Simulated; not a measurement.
# AlF10Mn2, PBE: a self-consistent calculation at fixed positions

Program: an electronic-structure code (development build), plane waves with its own PAW datasets. The cell is a crystal's, with a point defect. It was generated, and needn't be a real material.

## Input

Lengths are in Å, energies in eV and positions fractional. Keys for the starting density, mixing and convergence are left out.

```yaml
crystal:
  lattice:
    - [-9.562291, 0.031659, -0.059404]
    - [0.022292, 0.003267, 3.564739]
    - [-0.005198, 4.836983, 1.786864]
  atoms:
    - { symbol: Al, position: [0.750256, 0.817593, 0.405854] }
    - { symbol: F, position: [0.886702, 0.728948, 0.658472] }
    - { symbol: F, position: [0.113796, 0.376148, 0.347346] }
    - { symbol: F, position: [0.609898, 0.727907, 0.652716] }
    - { symbol: F, position: [0.387182, 0.369544, 0.347954] }
    - { symbol: F, position: [0.74982, 0.286915, 0.395386] }
    - { symbol: F, position: [0.24842, 0.678507, 0.609215] }
    - { symbol: F, position: [0.889813, 0.931098, 0.128263] }
    - { symbol: F, position: [0.109856, 0.054525, 0.874795] }
    - { symbol: F, position: [0.613596, 0.948379, 0.121768] }
    - { symbol: F, position: [0.388979, 0.062779, 0.873738] }
    - { symbol: Mn, position: [0.002254, 0.501814, 0.998947], spin: 4.5 }
    - { symbol: Mn, position: [0.499278, 0.493062, 0.990967], spin: 4.5 }
kpoints:
  mp_grid: { grid: [2, 5, 4], shift: [0.5, 0.0, 0.0] }
magnetization:
  spin_polarized: true
scf:
  occupations: { method: gaussian, width: 0.0551 }
hamiltonian:
  pseudopotentials: { kind: paw }
  xc: pbe
basis:
  ecutwfc: 420
```

## Result

- Free energy: -16419.3646 eV per cell, -1263.0280 eV per atom (its zero depends on the PAW datasets)
- Energy extrapolated to zero smearing: -16419.3619 eV per cell
- Valence electrons: 103
- k-points at the start of the run: 20
- Spin: collinear
- Total spin moment of the cell: about 7.0 μB

Electrons near each atom are the smooth valence density's integral over a sphere (radii in Å: Al 1.40, F 0.96, Mn 1.40). The spheres may overlap, only waves up to 11 Å⁻¹ are summed, and the values aren't ionic charges. The spin moments are the program's own, from other spheres that don't overlap.

| Atom | Electrons | Spin moment, μB |
|---|---|---|
| Al 1 | 4.63 | 0.00 |
| F 2 | 6.77 | 0.02 |
| F 3 | 6.53 | -0.13 |
| F 4 | 6.78 | 0.03 |
| F 5 | 6.53 | -0.15 |
| F 6 | 6.85 | 0.01 |
| F 7 | 6.33 | -0.79 |
| F 8 | 6.75 | 0.03 |
| F 9 | 6.59 | -0.05 |
| F 10 | 6.75 | 0.03 |
| F 11 | 6.59 | -0.05 |
| Mn 12 | 14.03 | 3.49 |
| Mn 13 | 14.04 | 3.45 |

Long-wave Fourier components of the smooth valence density, as its integral over the cell times exp(-iG·r), in electrons:

| h k l | d, Å | Re | Im |
|---|---|---|---|
| 1 0 0 | 9.562 | 0.07 | 1.92 |
| 0 0 1 | 4.835 | 17.1 | 0.29 |
| 2 0 0 | 4.781 | 19.2 | -0.35 |
| 1 0 1 | 4.327 | 6.37 | -1.77 |
| 1 0 -1 | 4.303 | -6.04 | -0.33 |
| 2 0 1 | 3.411 | 31.8 | 1.17 |
| 2 0 -1 | 3.388 | 31.7 | -1.55 |
| 0 1 1 | 3.347 | -14.7 | 1.86 |
| 0 1 0 | 3.342 | -13.0 | 3.03 |
| 3 0 0 | 3.187 | -0.14 | -1.18 |
| 1 -1 0 | 3.169 | 7.53 | 4.29 |
| 1 -1 -1 | 3.168 | -7.57 | -6.38 |
| 1 1 1 | 3.150 | 7.85 | -3.04 |
| 1 1 0 | 3.142 | -7.68 | 7.01 |

This state isn't known to be the ground state.
